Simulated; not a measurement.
# Cl23BrH4Sn4, PBE: a self-consistent calculation at fixed positions

Program: an electronic-structure code (development build), plane waves with its own PAW datasets. The cell is a crystal's, with a point defect. It was generated, and needn't be a real material.

## Input

Lengths are in Å, energies in eV and positions fractional. Keys for the starting density, mixing and convergence are left out.

```yaml
crystal:
  lattice:
    - [9.883534, 5.745272, -0.087797]
    - [-3.21761, 9.532433, -5.957811]
    - [-3.317832, 1.865306, 5.947324]
  atoms:
    - { symbol: Cl, position: [0.208234, 0.386366, 0.632882] }
    - { symbol: Cl, position: [0.208612, 0.887199, 0.12896] }
    - { symbol: Cl, position: [0.710023, 0.133052, 0.379076] }
    - { symbol: Cl, position: [0.707297, 0.638313, 0.885614] }
    - { symbol: Cl, position: [0.010381, 0.091231, 0.341814] }
    - { symbol: Cl, position: [0.006852, 0.589754, 0.837863] }
    - { symbol: Cl, position: [0.502443, 0.342786, 0.582801] }
    - { symbol: Cl, position: [0.50829, 0.840412, 0.089315] }
    - { symbol: Cl, position: [0.403259, 0.088201, 0.338339] }
    - { symbol: Cl, position: [0.40362, 0.586631, 0.84168] }
    - { symbol: Br, position: [0.903889, 0.331716, 0.586663] }
    - { symbol: Cl, position: [0.905116, 0.839137, 0.088322] }
    - { symbol: Cl, position: [0.289635, 0.363312, 0.111432] }
    - { symbol: Cl, position: [0.290556, 0.863744, 0.619521] }
    - { symbol: Cl, position: [0.789972, 0.112178, 0.863123] }
    - { symbol: Cl, position: [0.788185, 0.612843, 0.359569] }
    - { symbol: Cl, position: [0.491172, 0.155786, 0.908486] }
    - { symbol: Cl, position: [0.492487, 0.659367, 0.41524] }
    - { symbol: Cl, position: [0.989714, 0.414203, 0.158882] }
    - { symbol: Cl, position: [0.989627, 0.911838, 0.659184] }
    - { symbol: Cl, position: [0.095396, 0.162755, 0.916985] }
    - { symbol: Cl, position: [0.096746, 0.660436, 0.408092] }
    - { symbol: Cl, position: [0.59967, 0.413584, 0.172741] }
    - { symbol: Cl, position: [0.596974, 0.910496, 0.665753] }
    - { symbol: H, position: [0.251917, 0.124159, 0.631598] }
    - { symbol: H, position: [0.25394, 0.622073, 0.130974] }
    - { symbol: H, position: [0.748619, 0.374391, 0.8757] }
    - { symbol: H, position: [0.746271, 0.872518, 0.369516] }
    - { symbol: Sn, position: [0.999418, 0.002551, 0.003255] }
    - { symbol: Sn, position: [0.998205, 0.499145, 0.499945] }
    - { symbol: Sn, position: [0.50004, 0.252078, 0.252279] }
    - { symbol: Sn, position: [0.501797, 0.749955, 0.751143] }
kpoints:
  mp_grid: { grid: [2, 2, 3], shift: [0.5, 0.5, 0.5] }
magnetization:
  spin_polarized: false
scf:
  occupations: { method: fermi_dirac, width: 0.0637 }
  lower_state_search: "off"
hamiltonian:
  pseudopotentials: { kind: paw }
  xc: pbe
basis:
  ecutwfc: 420
```

## Result

- Free energy: -51773.7282 eV per cell, -1617.9290 eV per atom (its zero depends on the PAW datasets)
- Energy extrapolated to zero smearing: -51773.4480 eV per cell
- Valence electrons: 228
- k-points at the start of the run: 6
- Spin: not polarised

Electrons near each atom are the smooth valence density's integral over a sphere (radii in Å: Cl 1.28, Br 1.40, H 0.66, Sn 1.40). The spheres may overlap, only waves up to 11 Å⁻¹ are summed, and the values aren't ionic charges.

| Atom | Electrons |
|---|---|
| Cl 1 | 6.08 |
| Cl 2 | 6.08 |
| Cl 3 | 6.07 |
| Cl 4 | 6.09 |
| Cl 5 | 6.08 |
| Cl 6 | 6.07 |
| Cl 7 | 6.09 |
| Cl 8 | 6.07 |
| Cl 9 | 6.05 |
| Cl 10 | 6.04 |
| Br 11 | 5.90 |
| Cl 12 | 6.06 |
| Cl 13 | 6.07 |
| Cl 14 | 6.07 |
| Cl 15 | 6.08 |
| Cl 16 | 6.07 |
| Cl 17 | 6.04 |
| Cl 18 | 6.07 |
| Cl 19 | 6.08 |
| Cl 20 | 6.06 |
| Cl 21 | 6.07 |
| Cl 22 | 6.04 |
| Cl 23 | 6.06 |
| Cl 24 | 6.06 |
| H 25 | 0.31 |
| H 26 | 0.31 |
| H 27 | 0.32 |
| H 28 | 0.31 |
| Sn 29 | 12.10 |
| Sn 30 | 12.13 |
| Sn 31 | 12.08 |
| Sn 32 | 12.11 |

Long-wave Fourier components of the smooth valence density, as its integral over the cell times exp(-iG·r), in electrons:

| h k l | d, Å | Re | Im |
|---|---|---|---|
| 0 1 0 | 11.503 | 0.14 | -0.02 |
| 1 0 0 | 10.836 | -0.11 | 0.28 |
| 1 1 0 | 8.599 | -0.30 | -0.49 |
| 1 -1 0 | 7.327 | 1.10 | 0.78 |
| 0 0 1 | 6.774 | 0.41 | -0.81 |
| 1 0 -1 | 6.601 | 0.14 | 0.47 |
| 1 1 -1 | 6.086 | -0.52 | -0.08 |
| 0 1 -1 | 5.935 | 45.2 | -0.22 |
| 0 2 0 | 5.751 | 1.20 | -0.70 |
| 0 1 1 | 5.744 | -0.23 | 1.34 |
| 1 2 0 | 5.452 | 64.6 | -0.56 |
| 1 -1 -1 | 5.422 | 63.6 | 0.54 |
| 2 0 0 | 5.418 | 63.1 | -0.23 |
| 2 1 0 | 5.232 | 0.52 | 0.22 |

This state isn't known to be the ground state.
